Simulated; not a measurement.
# Tl4Na4Sr2Bi2Au2, a composed functional: a self-consistent calculation at fixed positions

Program: an electronic-structure code (development build), plane waves with its own PAW datasets. The cell is a stack of two films. It was generated, and needn't be a real material.

## Input

Lengths are in Å, energies in eV and positions fractional. Keys for the starting density, mixing and convergence are left out.

```yaml
crystal:
  lattice:
    - [5.122986, -0.06029, 0.050602]
    - [2.50928, 4.379633, 0.040579]
    - [0.17177, 0.059884, 17.351363]
  atoms:
    - { symbol: Tl, position: [0.740078, 0.938959, 0.088257] }
    - { symbol: Tl, position: [0.111719, 0.249199, 0.358231] }
    - { symbol: Tl, position: [0.053619, 0.276743, 0.170179] }
    - { symbol: Tl, position: [0.386184, 0.632695, 0.415597] }
    - { symbol: Na, position: [0.447902, 0.615912, 0.217709] }
    - { symbol: Na, position: [0.759691, 0.923245, 0.48932] }
    - { symbol: Na, position: [0.418941, 0.627368, 0.043953] }
    - { symbol: Na, position: [0.777007, 0.929499, 0.291439] }
    - { symbol: Sr, position: [0.383722, 0.438727, 0.661755] }
    - { symbol: Sr, position: [0.653696, 0.812886, 0.898491] }
    - { symbol: Bi, position: [0.712236, 0.756752, 0.72226] }
    - { symbol: Bi, position: [0.000145, 0.164518, 0.942779] }
    - { symbol: Au, position: [0.017893, 0.106068, 0.611343] }
    - { symbol: Au, position: [0.317366, 0.493096, 0.822469] }
kpoints:
  mp_grid: { grid: [4, 4, 1], shift: [0.5, 0.5, 0.5] }
magnetization:
  spin_polarized: false
scf:
  occupations: { method: fermi_dirac }
  lower_state_search: "off"
hamiltonian:
  pseudopotentials: { kind: paw }
  xc: { exchange: r2scan, correlation: pbesol }
basis:
  ecutwfc: 500
```

## Result

- Free energy: -110185.5738 eV per cell, -7870.3981 eV per atom (its zero depends on the PAW datasets)
- Energy extrapolated to zero smearing: -110185.4898 eV per cell
- Valence electrons: 176
- k-points at the start of the run: 8
- Spin: not polarised

Electrons near each atom are the smooth valence density's integral over a sphere (radii in Å: Tl 1.40, Na 1.40, Sr 1.40, Bi 1.40, Au 1.40). The spheres may overlap, only waves up to 11 Å⁻¹ are summed, and the values aren't ionic charges.

| Atom | Electrons |
|---|---|
| Tl 1 | 11.32 |
| Tl 2 | 11.33 |
| Tl 3 | 11.32 |
| Tl 4 | 11.31 |
| Na 5 | 8.32 |
| Na 6 | 8.23 |
| Na 7 | 8.35 |
| Na 8 | 8.28 |
| Sr 9 | 8.18 |
| Sr 10 | 8.20 |
| Bi 11 | 12.94 |
| Bi 12 | 13.00 |
| Au 13 | 17.81 |
| Au 14 | 17.80 |

Long-wave Fourier components of the smooth valence density, as its integral over the cell times exp(-iG·r), in electrons:

| h k l | d, Å | Re | Im |
|---|---|---|---|
| 0 0 1 | 17.349 | 4.95 | 8.10 |
| 0 0 2 | 8.674 | -9.17 | 0.33 |
| 0 0 3 | 5.783 | 6.01 | -1.75 |
| 1 0 0 | 4.475 | 5.17 | -0.99 |
| 0 1 0 | 4.409 | 2.79 | 3.95 |
| 1 1 0 | 4.383 | 11.4 | -2.75 |
| 1 0 1 | 4.347 | -5.02 | -0.68 |
| 0 0 4 | 4.337 | -21.0 | 6.48 |
| 1 0 -1 | 4.319 | -9.33 | 5.16 |
| 0 1 1 | 4.280 | -10.4 | -4.47 |
| 1 1 1 | 4.271 | -12.6 | 0.67 |
| 0 1 -1 | 4.266 | -5.22 | 9.77 |
| 1 1 -1 | 4.229 | 6.03 | -2.50 |
| 1 0 2 | 3.999 | 20.5 | -3.83 |

This state isn't known to be the ground state.
